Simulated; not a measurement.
# Se4Tl2Ge2, r2SCAN: a self-consistent calculation at fixed positions

Program: an electronic-structure code (development build), plane waves with its own PAW datasets. The cell is a known structure type with other elements put in, at an estimated volume. It was generated, and needn't be a real material.

## Input

Lengths are in Å, energies in eV and positions fractional. Keys for the starting density, mixing and convergence are left out.

```yaml
crystal:
  lattice:
    - [3.823072, 0.0, 0.0]
    - [-1.911536, 3.310881, 0.0]
    - [0.0, 0.0, 14.853086]
  atoms:
    - { symbol: Se, position: [0.3333, 0.6667, 0.595] }
    - { symbol: Se, position: [0.6666, 0.3333, 0.095] }
    - { symbol: Se, position: [0.3333, 0.6667, 0.905] }
    - { symbol: Se, position: [0.6667, 0.3334, 0.405] }
    - { symbol: Tl, position: [0.3333, 0.6667, 0.25] }
    - { symbol: Tl, position: [0.6666, 0.3333, 0.75] }
    - { symbol: Ge, position: [0.0, 0.0, 0.0] }
    - { symbol: Ge, position: [0.0, 0.0, 0.5] }
kpoints:
  mp_grid: { grid: [5, 5, 2], shift: [0.0, 0.0, 0.0] }
magnetization:
  spin_polarized: false
scf:
  occupations: { method: fermi_dirac, width: 0.0377 }
  lower_state_search: "off"
hamiltonian:
  pseudopotentials: { kind: paw }
  xc: r2scan
basis:
  ecutwfc: 500
```

## Result

- Free energy: -53437.3225 eV per cell, -6679.6653 eV per atom (its zero depends on the PAW datasets)
- Energy extrapolated to zero smearing: -53437.3131 eV per cell
- Valence electrons: 118
- k-points at the start of the run: 26
- Spin: not polarised

Electrons near each atom are the smooth valence density's integral over a sphere (radii in Å: Se 1.40, Tl 1.40, Ge 1.40). The spheres may overlap, only waves up to 11 Å⁻¹ are summed, and the values aren't ionic charges.

| Atom | Electrons |
|---|---|
| Se 1 | 15.11 |
| Se 2 | 15.11 |
| Se 3 | 15.11 |
| Se 4 | 15.11 |
| Tl 5 | 11.22 |
| Tl 6 | 11.22 |
| Ge 7 | 12.87 |
| Ge 8 | 12.87 |

Long-wave Fourier components of the smooth valence density, as its integral over the cell times exp(-iG·r), in electrons:

| h k l | d, Å | Re | Im |
|---|---|---|---|
| 0 0 2 | 7.426 | 24.8 | 0.00 |
| 0 0 4 | 3.713 | 2.20 | 0.00 |
| 0 1 0 | 3.311 | -10.6 | 0.00 |
| 1 0 0 | 3.311 | -10.6 | -0.01 |
| 1 -1 0 | 3.311 | -10.6 | -0.01 |
| 0 1 1 | 3.232 | -9.30 | 0.00 |
| 0 1 -1 | 3.232 | 9.31 | -0.01 |
| 1 0 1 | 3.232 | 9.30 | 0.00 |
| 1 0 -1 | 3.232 | -9.31 | 0.00 |
| 1 -1 1 | 3.232 | -9.30 | 0.00 |
| 1 -1 -1 | 3.232 | 9.30 | 0.00 |
| 0 1 2 | 3.024 | 18.2 | 0.00 |
| 0 1 -2 | 3.024 | 18.2 | 0.01 |
| 1 0 2 | 3.024 | 18.2 | 0.01 |

This state isn't known to be the ground state.
